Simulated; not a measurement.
# W2I2, PBE0: a self-consistent calculation at fixed positions

Program: an electronic-structure code (development build), plane waves with its own PAW datasets. The cell is a known structure type with other elements put in, at an estimated volume. It was generated, and needn't be a real material.

## Input

Lengths are in Å, energies in eV and positions fractional. Keys for the starting density, mixing and convergence are left out.

```yaml
crystal:
  lattice:
    - [4.234027, 0.0, 0.0]
    - [-2.117014, 3.666777, 0.0]
    - [0.0, 0.0, 7.119549]
  atoms:
    - { symbol: W, position: [0.3333, 0.6667, 0.25] }
    - { symbol: W, position: [0.6666, 0.3333, 0.75] }
    - { symbol: I, position: [0.0, 0.0, 0.0] }
    - { symbol: I, position: [0.0, 0.0, 0.5] }
kpoints:
  mp_grid: { grid: [3, 3, 2], shift: [0, 0, 0] }
magnetization:
  spin_polarized: false
scf:
  occupations: { method: fermi_dirac }
hamiltonian:
  pseudopotentials: { kind: paw }
  xc: pbe0
basis:
  ecutwfc: 420
```

## Result

The hybrid ran on the mesh above. Its free energy and density were then corrected to a 5×5×3 mesh, by adding the change that a PBE run showed between the two meshes.

- Free energy: -35787.6587 eV per cell, -8946.9147 eV per atom (its zero depends on the PAW datasets)
- Valence electrons: 62
- k-points at the start of the run: 8
- Spin: not polarised

Electrons near each atom are the smooth valence density's integral over a sphere (radii in Å: W 1.40, I 1.40). The spheres may overlap, only waves up to 11 Å⁻¹ are summed, and the values aren't ionic charges.

| Atom | Electrons |
|---|---|
| W 1 | 11.99 |
| W 2 | 11.99 |
| I 3 | 15.04 |
| I 4 | 15.04 |

Long-wave Fourier components of the smooth valence density, as its integral over the cell times exp(-iG·r), in electrons:

| h k l | d, Å | Re | Im |
|---|---|---|---|
| 0 1 0 | 3.667 | 14.4 | 0.00 |
| 1 -1 0 | 3.667 | 14.4 | 0.00 |
| 1 0 0 | 3.667 | 14.4 | 0.00 |
| 0 0 2 | 3.560 | 5.57 | 0.00 |
| 0 1 1 | 3.260 | 13.7 | 0.00 |
| 0 1 -1 | 3.260 | -13.7 | 0.00 |
| 1 -1 1 | 3.260 | 13.7 | 0.00 |
| 1 -1 -1 | 3.260 | -13.7 | 0.00 |
| 1 0 1 | 3.260 | -13.7 | 0.00 |
| 1 0 -1 | 3.260 | 13.7 | 0.00 |
| 0 1 2 | 2.554 | 23.1 | 0.00 |
| 0 1 -2 | 2.554 | 23.1 | 0.00 |
| 1 0 2 | 2.554 | 23.1 | 0.00 |
| 1 0 -2 | 2.554 | 23.1 | 0.00 |

This state isn't known to be the ground state.
